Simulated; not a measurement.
# Na4B4, PBE: a self-consistent calculation at fixed positions

Program: an electronic-structure code (development build), plane waves with its own PAW datasets. The cell is a known structure type with other elements put in, at an estimated volume, with no exact symmetry. It was generated, and needn't be a real material.

## Input

Lengths are in Å, energies in eV and positions fractional. Keys for the starting density, mixing and convergence are left out.

```yaml
crystal:
  lattice:
    - [4.4625067, 0.19607478, 0.00863982]
    - [0.19522021, 4.45560972, -0.03245458]
    - [2.11861899, 0.05730732, 4.93122695]
  atoms:
    - { symbol: Na, position: [0.21013, 0.847418, 0.105189] }
    - { symbol: Na, position: [0.307488, 0.361067, 0.401608] }
    - { symbol: Na, position: [0.816812, 0.142198, 0.90584] }
    - { symbol: Na, position: [0.720385, 0.66843, 0.58974] }
    - { symbol: B, position: [0.19862, 0.841941, 0.608943] }
    - { symbol: B, position: [0.294073, 0.355973, 0.898557] }
    - { symbol: B, position: [0.785625, 0.129038, 0.4092] }
    - { symbol: B, position: [0.716575, 0.645627, 0.11564] }
kpoints:
  mp_grid: { grid: [5, 4, 4], shift: [0.5, 0.5, 0.5] }
magnetization:
  spin_polarized: false
scf:
  occupations: { method: fermi_dirac, width: 0.0892 }
  lower_state_search: "off"
hamiltonian:
  pseudopotentials: { kind: paw }
  xc: pbe
basis:
  ecutwfc: 420
```

## Result

- Free energy: -6554.4113 eV per cell, -819.3014 eV per atom (its zero depends on the PAW datasets)
- Energy extrapolated to zero smearing: -6554.3689 eV per cell
- Valence electrons: 48
- k-points at the start of the run: 40
- Spin: not polarised

Electrons near each atom are the smooth valence density's integral over a sphere (radii in Å: Na 1.40, B 1.15). The spheres may overlap, only waves up to 11 Å⁻¹ are summed, and the values aren't ionic charges.

| Atom | Electrons |
|---|---|
| Na 1 | 8.83 |
| Na 2 | 8.78 |
| Na 3 | 8.83 |
| Na 4 | 8.81 |
| B 5 | 2.33 |
| B 6 | 2.27 |
| B 7 | 2.31 |
| B 8 | 2.30 |

Long-wave Fourier components of the smooth valence density, as its integral over the cell times exp(-iG·r), in electrons:

| h k l | d, Å | Re | Im |
|---|---|---|---|
| 0 0 1 | 4.927 | -0.46 | -0.74 |
| 0 1 0 | 4.442 | 0.55 | 1.37 |
| 1 0 0 | 4.085 | 0.94 | 0.03 |
| 1 0 1 | 4.025 | -5.82 | 0.66 |
| 0 1 -1 | 3.324 | 9.88 | -1.69 |
| 0 1 1 | 3.275 | 10.5 | -0.15 |
| 1 1 0 | 3.145 | 5.39 | 1.31 |
| 1 1 1 | 3.097 | 16.6 | -2.57 |
| 1 -1 0 | 2.886 | 6.05 | 0.90 |
| 1 -1 1 | 2.880 | -16.5 | 1.28 |
| 1 0 -1 | 2.668 | 16.5 | -1.80 |
| 1 0 2 | 2.618 | 0.12 | 1.06 |
| 0 0 2 | 2.463 | 9.27 | -0.13 |
| 1 1 -1 | 2.355 | 11.0 | -0.74 |

This state isn't known to be the ground state.
